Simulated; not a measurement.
# PbLu, PBE0: a self-consistent calculation at fixed positions

Program: an electronic-structure code (development build), plane waves with its own PAW datasets. The cell is a known structure type with other elements put in, then strained and with its atoms displaced. It was generated, and needn't be a real material.

## Input

Lengths are in Å, energies in eV and positions fractional. Keys for the starting density, mixing and convergence are left out.

```yaml
crystal:
  lattice:
    - [3.779658, -0.012372, 0.072097]
    - [-0.012372, 3.76557, -0.016623]
    - [0.074583, -0.017197, 3.96453]
  atoms:
    - { symbol: Pb, position: [0.009098, 0.970477, 0.013425] }
    - { symbol: Lu, position: [0.484349, 0.544829, 0.531251] }
kpoints:
  mp_grid: { grid: [3, 3, 3], shift: [0, 0, 0] }
magnetization:
  spin_polarized: false
scf:
  occupations: { method: fermi_dirac, width: 0.1257 }
hamiltonian:
  pseudopotentials: { kind: paw }
  xc: pbe0
basis:
  ecutwfc: 420
```

## Result

The hybrid ran on the mesh above. Its free energy and density were then corrected to a 5×5×5 mesh, by adding the change that a PBE run showed between the two meshes.

- Free energy: -26637.4975 eV per cell, -13318.7487 eV per atom (its zero depends on the PAW datasets)
- Valence electrons: 39
- k-points at the start of the run: 14
- Spin: not polarised

Electrons near each atom are the smooth valence density's integral over a sphere (radii in Å: Pb 1.40, Lu 1.40). The spheres may overlap, only waves up to 11 Å⁻¹ are summed, and the values aren't ionic charges.

| Atom | Electrons |
|---|---|
| Pb 1 | 12.15 |
| Lu 2 | 22.74 |

Long-wave Fourier components of the smooth valence density, as its integral over the cell times exp(-iG·r), in electrons:

| h k l | d, Å | Re | Im |
|---|---|---|---|
| 0 0 1 | 3.962 | -9.69 | 3.03 |
| 1 0 0 | 3.778 | -9.88 | -2.43 |
| 0 1 0 | 3.765 | -9.32 | 7.07 |
| 1 0 1 | 2.787 | 23.1 | -2.58 |
| 0 1 -1 | 2.741 | 22.6 | 0.42 |
| 0 1 1 | 2.718 | 20.9 | -6.73 |
| 1 0 -1 | 2.684 | 21.8 | 4.81 |
| 1 -1 0 | 2.675 | 21.2 | 4.33 |
| 1 1 0 | 2.659 | 22.1 | -2.06 |
| 1 -1 1 | 2.252 | -8.95 | -4.21 |
| 1 1 1 | 2.229 | -7.91 | 5.37 |
| 1 1 -1 | 2.187 | -8.95 | 0.85 |
| 1 -1 -1 | 2.184 | -6.72 | -8.22 |
| 0 0 2 | 1.981 | 15.6 | -5.47 |

This state isn't known to be the ground state.
